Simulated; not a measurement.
# Se2Ti, r2SCAN: a self-consistent calculation at fixed positions

Program: an electronic-structure code (development build), plane waves with its own PAW datasets. The cell matches entry 1537860 of the Crystallography Open Database, at 1.023 times its volume per atom.

## Input

Lengths are in Å, energies in eV and positions fractional. Keys for the starting density, mixing and convergence are left out.

```yaml
crystal:
  lattice:
    - [3.57521, 0.0, 0.0]
    - [-1.787605, 3.096224, 0.0]
    - [0.0, 0.0, 6.043999]
  atoms:
    - { symbol: Se, position: [0.3333, 0.6667, 0.25] }
    - { symbol: Se, position: [0.6667, 0.3333, 0.75] }
    - { symbol: Ti, position: [0.0, 0.0, 0.0] }
kpoints:
  mp_grid: { grid: [6, 6, 3], shift: [0.0, 0.0, 0.5] }
magnetization:
  spin_polarized: false
scf:
  occupations: { method: cold, width: 0.1783 }
  lower_state_search: "off"
hamiltonian:
  pseudopotentials: { kind: paw }
  xc: r2scan
basis:
  ecutwfc: 500
```

## Result

- Free energy: -13464.5049 eV per cell, -4488.1683 eV per atom (its zero depends on the PAW datasets)
- Energy extrapolated to zero smearing: -13464.5021 eV per cell
- Valence electrons: 44
- k-points at the start of the run: 34
- Spin: not polarised

Electrons near each atom are the smooth valence density's integral over a sphere (radii in Å: Se 1.40, Ti 1.40). The spheres may overlap, only waves up to 11 Å⁻¹ are summed, and the values aren't ionic charges.

| Atom | Electrons |
|---|---|
| Se 1 | 15.12 |
| Se 2 | 15.12 |
| Ti 3 | 10.92 |

Long-wave Fourier components of the smooth valence density, as its integral over the cell times exp(-iG·r), in electrons:

| h k l | d, Å | Re | Im |
|---|---|---|---|
| 0 0 1 | 6.044 | 10.2 | 0.00 |
| 0 1 0 | 3.096 | -3.75 | 0.00 |
| 1 0 0 | 3.096 | -3.75 | 0.00 |
| 1 -1 0 | 3.096 | -3.76 | 0.00 |
| 0 0 2 | 3.022 | -14.6 | 0.00 |
| 0 1 1 | 2.756 | 24.5 | 0.00 |
| 0 1 -1 | 2.756 | -11.2 | 0.00 |
| 1 0 1 | 2.756 | -11.2 | 0.00 |
| 1 0 -1 | 2.756 | 24.5 | 0.00 |
| 1 -1 1 | 2.756 | 24.5 | 0.00 |
| 1 -1 -1 | 2.756 | -11.2 | 0.00 |
| 0 1 2 | 2.163 | 13.7 | 0.00 |
| 0 1 -2 | 2.163 | 13.6 | 0.00 |
| 1 0 2 | 2.163 | 13.6 | 0.00 |

This state isn't known to be the ground state.
